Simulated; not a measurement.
# Sr2Se2O6, PBE with spin-orbit coupling: a self-consistent calculation at fixed positions

Program: an electronic-structure code (development build), plane waves with its own PAW datasets. The cell is strained, with displaced atoms. It was generated, and needn't be a real material.

## Input

Lengths are in Å, energies in eV and positions fractional. Keys for the starting density, mixing and convergence are left out.

```yaml
crystal:
  lattice:
    - [6.784374, -0.035376, 0.091348]
    - [-0.029479, 5.450283, 0.007737]
    - [-1.318015, 0.013188, 4.340245]
  atoms:
    - { symbol: Sr, position: [0.666933, 0.233261, 0.345983] }
    - { symbol: Sr, position: [0.296412, 0.727894, 0.670596] }
    - { symbol: Se, position: [0.169684, 0.22069, 0.068809] }
    - { symbol: Se, position: [0.844143, 0.759145, 0.950917] }
    - { symbol: O, position: [0.09072, 0.274376, 0.643382] }
    - { symbol: O, position: [0.905968, 0.783641, 0.358575] }
    - { symbol: O, position: [0.310856, 0.484093, 0.179745] }
    - { symbol: O, position: [0.667906, 0.001086, 0.80268] }
    - { symbol: O, position: [0.67156, 0.498072, 0.828271] }
    - { symbol: O, position: [0.318824, 0.01551, 0.177811] }
kpoints:
  mp_grid: { grid: [3, 4, 4], shift: [0.5, 0.5, 0.0] }
magnetization:
  noncollinear: true
  spin_orbit: true
scf:
  occupations: { method: fermi_dirac }
hamiltonian:
  pseudopotentials: { kind: paw_fr }
  xc: pbe
basis:
  ecutwfc: 420
```

## Result

- Free energy: -21434.8446 eV per cell, -2143.4845 eV per atom (its zero depends on the PAW datasets)
- Energy extrapolated to zero smearing: -21434.8446 eV per cell
- Valence electrons: 88
- k-points at the start of the run: 24
- Spin: spinor wavefunctions, with every site's spin moment under 0.01 μB

Electrons near each atom are the smooth valence density's integral over a sphere (radii in Å: Sr 1.40, Se 1.40, O 0.95). The spheres may overlap, only waves up to 11 Å⁻¹ are summed, and the values aren't ionic charges.

| Atom | Electrons |
|---|---|
| Sr 1 | 8.01 |
| Sr 2 | 7.98 |
| Se 3 | 17.29 |
| Se 4 | 15.99 |
| O 5 | 5.59 |
| O 6 | 5.63 |
| O 7 | 5.76 |
| O 8 | 5.69 |
| O 9 | 5.64 |
| O 10 | 6.05 |

Long-wave Fourier components of the smooth valence density, as the integral over the cell of the density times exp(-iG·r), in electrons:

| h k l | d, Å | Re | Im |
|---|---|---|---|
| 1 0 0 | 6.518 | 8.19 | -1.72 |
| 0 1 0 | 5.450 | 3.29 | -1.18 |
| 0 0 1 | 4.358 | 19.0 | -0.89 |
| 1 0 -1 | 4.201 | 16.1 | -0.62 |
| 1 -1 0 | 4.200 | 17.6 | -1.45 |
| 1 1 0 | 4.162 | -14.8 | 3.79 |
| 0 1 1 | 3.409 | -8.86 | -2.18 |
| 0 1 -1 | 3.398 | 12.2 | 3.51 |
| 1 -1 -1 | 3.342 | 27.9 | 0.34 |
| 1 1 -1 | 3.313 | -22.8 | -3.99 |
| 2 0 0 | 3.259 | -24.5 | -1.85 |
| 1 0 1 | 3.232 | -5.82 | -1.02 |
| 2 0 -1 | 3.047 | -19.4 | 1.04 |
| 2 -1 0 | 2.809 | 30.8 | -0.70 |

This state isn't known to be the ground state.
